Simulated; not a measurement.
# O2Se6Na6P2, RPBE: a self-consistent calculation at fixed positions

Program: an electronic-structure code (development build), plane waves with its own PAW datasets. The cell is a known structure type with other elements put in, then strained and with its atoms displaced. It was generated, and needn't be a real material.

## Input

Lengths are in Å, energies in eV and positions fractional. Keys for the starting density, mixing and convergence are left out.

```yaml
crystal:
  lattice:
    - [4.596406, 6.136057, -0.140242]
    - [4.752091, -6.264292, 0.011925]
    - [0.080039, 0.078181, -6.209474]
  atoms:
    - { symbol: O, position: [0.804516, 0.204279, 0.383276] }
    - { symbol: O, position: [0.194796, 0.811276, 0.878635] }
    - { symbol: Se, position: [0.603059, 0.372921, 0.721339] }
    - { symbol: Se, position: [0.382422, 0.623096, 0.243237] }
    - { symbol: Na, position: [0.324454, 0.090593, 0.749568] }
    - { symbol: Na, position: [0.681369, 0.92763, 0.246731] }
    - { symbol: Na, position: [0.902014, 0.670871, 0.740441] }
    - { symbol: Na, position: [0.074, 0.31096, 0.246347] }
    - { symbol: Se, position: [0.696948, 0.951035, 0.782044] }
    - { symbol: Se, position: [0.312421, 0.026533, 0.289691] }
    - { symbol: Se, position: [0.064166, 0.302505, 0.764741] }
    - { symbol: Se, position: [0.934334, 0.697011, 0.279916] }
    - { symbol: P, position: [0.787998, 0.206496, 0.645454] }
    - { symbol: P, position: [0.186637, 0.783502, 0.163581] }
    - { symbol: Na, position: [0.373103, 0.640784, 0.711448] }
    - { symbol: Na, position: [0.633172, 0.362818, 0.196659] }
kpoints:
  mp_grid: { grid: [3, 3, 3], shift: [0.5, 0.0, 0.0] }
magnetization:
  spin_polarized: false
scf:
  occupations: { method: fermi_dirac }
  lower_state_search: "off"
hamiltonian:
  pseudopotentials: { kind: paw }
  xc: rpbe
basis:
  ecutwfc: 420
```

## Result

- Free energy: -44452.3067 eV per cell, -2778.2692 eV per atom (its zero depends on the PAW datasets)
- Energy extrapolated to zero smearing: -44452.3067 eV per cell
- Valence electrons: 172
- k-points at the start of the run: 14
- Spin: not polarised

Electrons near each atom are the smooth valence density's integral over a sphere (radii in Å: O 0.95, Se 1.40, Na 1.40, P 1.39). The spheres may overlap, only waves up to 11 Å⁻¹ are summed, and the values aren't ionic charges.

| Atom | Electrons |
|---|---|
| O 1 | 5.80 |
| O 2 | 5.65 |
| Se 3 | 15.21 |
| Se 4 | 15.14 |
| Na 5 | 8.36 |
| Na 6 | 8.30 |
| Na 7 | 8.27 |
| Na 8 | 8.32 |
| Se 9 | 15.26 |
| Se 10 | 15.33 |
| Se 11 | 15.17 |
| Se 12 | 15.43 |
| P 13 | 5.97 |
| P 14 | 5.86 |
| Na 15 | 8.25 |
| Na 16 | 8.24 |

Long-wave Fourier components of the smooth valence density, as its integral over the cell times exp(-iG·r), in electrons:

| h k l | d, Å | Re | Im |
|---|---|---|---|
| 0 1 0 | 7.559 | 0.78 | 0.56 |
| 1 0 0 | 7.367 | -3.97 | 0.88 |
| 0 0 1 | 6.206 | -3.92 | 0.26 |
| 1 -1 0 | 6.197 | -13.4 | -0.17 |
| 1 0 1 | 4.834 | -12.4 | -6.86 |
| 0 1 1 | 4.812 | 19.7 | 6.48 |
| 0 1 -1 | 4.782 | -17.7 | 7.71 |
| 1 1 0 | 4.672 | 0.44 | -0.27 |
| 1 0 -1 | 4.663 | 12.5 | -4.22 |
| 1 -1 1 | 4.442 | -6.92 | 6.69 |
| 1 -1 -1 | 4.331 | 8.27 | -2.12 |
| 1 -2 0 | 3.816 | -11.2 | 0.23 |
| 1 1 1 | 3.782 | -2.98 | -0.74 |
| 0 2 0 | 3.779 | -13.9 | 1.77 |

This state isn't known to be the ground state.
